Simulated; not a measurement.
# LaBAl2Ru2, HSE06: a self-consistent calculation at fixed positions

Program: an electronic-structure code (development build), plane waves with its own PAW datasets. The cell is strained, with displaced atoms. It was generated, and needn't be a real material.

## Input

Lengths are in Å, energies in eV and positions fractional. Keys for the starting density, mixing and convergence are left out.

```yaml
crystal:
  lattice:
    - [4.153302, 0.035852, 0.033088]
    - [0.035852, 4.167132, 0.08042]
    - [0.04449, 0.10813, 5.631271]
  atoms:
    - { symbol: La, position: [0.097163, 0.958378, 0.506069] }
    - { symbol: B, position: [0.952862, 0.001156, 0.04065] }
    - { symbol: Al, position: [0.559965, 0.547867, 0.254066] }
    - { symbol: Al, position: [0.478271, 0.462048, 0.729459] }
    - { symbol: Ru, position: [0.017674, 0.55232, 0.007591] }
    - { symbol: Ru, position: [0.52466, 0.949412, 0.990423] }
kpoints:
  mp_grid: { grid: [3, 3, 2], shift: [0, 0, 0] }
magnetization:
  spin_polarized: false
scf:
  occupations: { method: cold, width: 0.1553 }
hamiltonian:
  pseudopotentials: { kind: paw }
  xc: hse06
basis:
  ecutwfc: 420
```

## Result

The hybrid ran on the mesh above. Its free energy and density were then corrected to a 4×4×3 mesh, by adding the change that a PBE run showed between the two meshes.

- Free energy: -19248.5595 eV per cell, -3208.0932 eV per atom (its zero depends on the PAW datasets)
- Valence electrons: 52
- k-points at the start of the run: 10
- Spin: not polarised

Electrons near each atom are the smooth valence density's integral over a sphere (radii in Å: La 1.40, B 1.15, Al 1.40, Ru 1.40). The spheres may overlap, only waves up to 11 Å⁻¹ are summed, and the values aren't ionic charges.

| Atom | Electrons |
|---|---|
| La 1 | 8.27 |
| B 2 | 3.54 |
| Al 3 | 2.73 |
| Al 4 | 2.44 |
| Ru 5 | 15.69 |
| Ru 6 | 15.82 |

Long-wave Fourier components of the smooth valence density, as its integral over the cell times exp(-iG·r), in electrons:

| h k l | d, Å | Re | Im |
|---|---|---|---|
| 0 0 1 | 5.628 | 21.6 | -0.14 |
| 0 1 0 | 4.164 | 5.53 | 9.55 |
| 1 0 0 | 4.152 | 4.54 | -2.19 |
| 0 1 1 | 3.410 | -2.57 | 6.52 |
| 1 0 1 | 3.366 | -1.77 | 2.31 |
| 1 0 -1 | 3.317 | -2.63 | 5.11 |
| 0 1 -1 | 3.288 | -3.09 | 4.68 |
| 1 1 0 | 2.965 | -12.4 | 1.52 |
| 1 -1 0 | 2.916 | -13.0 | -0.19 |
| 0 0 2 | 2.814 | 21.8 | -0.76 |
| 1 1 1 | 2.666 | -18.1 | 3.46 |
| 1 -1 -1 | 2.606 | -16.4 | 4.79 |
| 1 1 -1 | 2.583 | -17.6 | 3.72 |
| 1 -1 1 | 2.572 | -16.5 | 4.28 |

This state isn't known to be the ground state.
